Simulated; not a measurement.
# Cu2Ni4S8, r2SCAN: a self-consistent calculation at fixed positions

Program: an electronic-structure code (development build), plane waves with its own PAW datasets. The cell is a known structure type with other elements put in, at an estimated volume. It was generated, and needn't be a real material.

## Input

Lengths are in Å, energies in eV and positions fractional. Keys for the starting density, mixing and convergence are left out.

```yaml
crystal:
  lattice:
    - [0.0, 4.83253, 4.83253]
    - [4.83253, 0.0, 4.83253]
    - [4.83253, 4.83253, 0.0]
  atoms:
    - { symbol: Cu, position: [0.0, 0.0, 0.0] }
    - { symbol: Cu, position: [0.25, 0.25, 0.25] }
    - { symbol: Ni, position: [0.625, 0.625, 0.625] }
    - { symbol: Ni, position: [0.125, 0.625, 0.625] }
    - { symbol: Ni, position: [0.625, 0.625, 0.125] }
    - { symbol: Ni, position: [0.625, 0.125, 0.625] }
    - { symbol: S, position: [0.384, 0.384, 0.384] }
    - { symbol: S, position: [0.402, 0.866, 0.866] }
    - { symbol: S, position: [0.384, 0.384, 0.848] }
    - { symbol: S, position: [0.866, 0.402, 0.866] }
    - { symbol: S, position: [0.848, 0.384, 0.384] }
    - { symbol: S, position: [0.866, 0.866, 0.866] }
    - { symbol: S, position: [0.384, 0.848, 0.384] }
    - { symbol: S, position: [0.866, 0.866, 0.402] }
kpoints:
  mp_grid: { grid: [3, 3, 3], shift: [0.0, 0.0, 0.0] }
magnetization:
  spin_polarized: false
scf:
  occupations: { method: fermi_dirac }
  lower_state_search: "off"
hamiltonian:
  pseudopotentials: { kind: paw }
  xc: r2scan
basis:
  ecutwfc: 500
```

## Result

- Free energy: -43895.8528 eV per cell, -3135.4181 eV per atom (its zero depends on the PAW datasets)
- Energy extrapolated to zero smearing: -43895.6910 eV per cell
- Valence electrons: 158
- k-points at the start of the run: 4
- Spin: not polarised

Electrons near each atom are the smooth valence density's integral over a sphere (radii in Å: Cu 1.40, Ni 1.38, S 1.32). The spheres may overlap, only waves up to 11 Å⁻¹ are summed, and the values aren't ionic charges.

| Atom | Electrons |
|---|---|
| Cu 1 | 18.83 |
| Cu 2 | 18.83 |
| Ni 3 | 17.83 |
| Ni 4 | 17.83 |
| Ni 5 | 17.83 |
| Ni 6 | 17.83 |
| S 7 | 5.38 |
| S 8 | 5.38 |
| S 9 | 5.38 |
| S 10 | 5.38 |
| S 11 | 5.38 |
| S 12 | 5.38 |
| S 13 | 5.38 |
| S 14 | 5.38 |

Long-wave Fourier components of the smooth valence density, as its integral over the cell times exp(-iG·r), in electrons:

| h k l | d, Å | Re | Im |
|---|---|---|---|
| 0 0 1 | 5.580 | -8.02 | 8.02 |
| 0 1 0 | 5.580 | -8.02 | 8.02 |
| 1 0 0 | 5.580 | -8.02 | 8.02 |
| 1 1 1 | 5.580 | -8.02 | -8.02 |
| 1 2 1 | 3.417 | 30.9 | 0.00 |
| 2 1 1 | 3.417 | 30.9 | 0.00 |
| 0 1 -1 | 3.417 | 30.9 | 0.00 |
| 1 0 -1 | 3.417 | 30.9 | 0.00 |
| 1 1 2 | 3.417 | 30.9 | 0.00 |
| 1 -1 0 | 3.417 | 30.9 | 0.00 |
| 0 1 2 | 2.914 | 32.9 | 32.9 |
| 0 2 1 | 2.914 | 32.9 | 32.9 |
| 1 0 2 | 2.914 | 32.9 | 32.9 |
| 1 1 -1 | 2.914 | 32.9 | -32.9 |

This state isn't known to be the ground state.
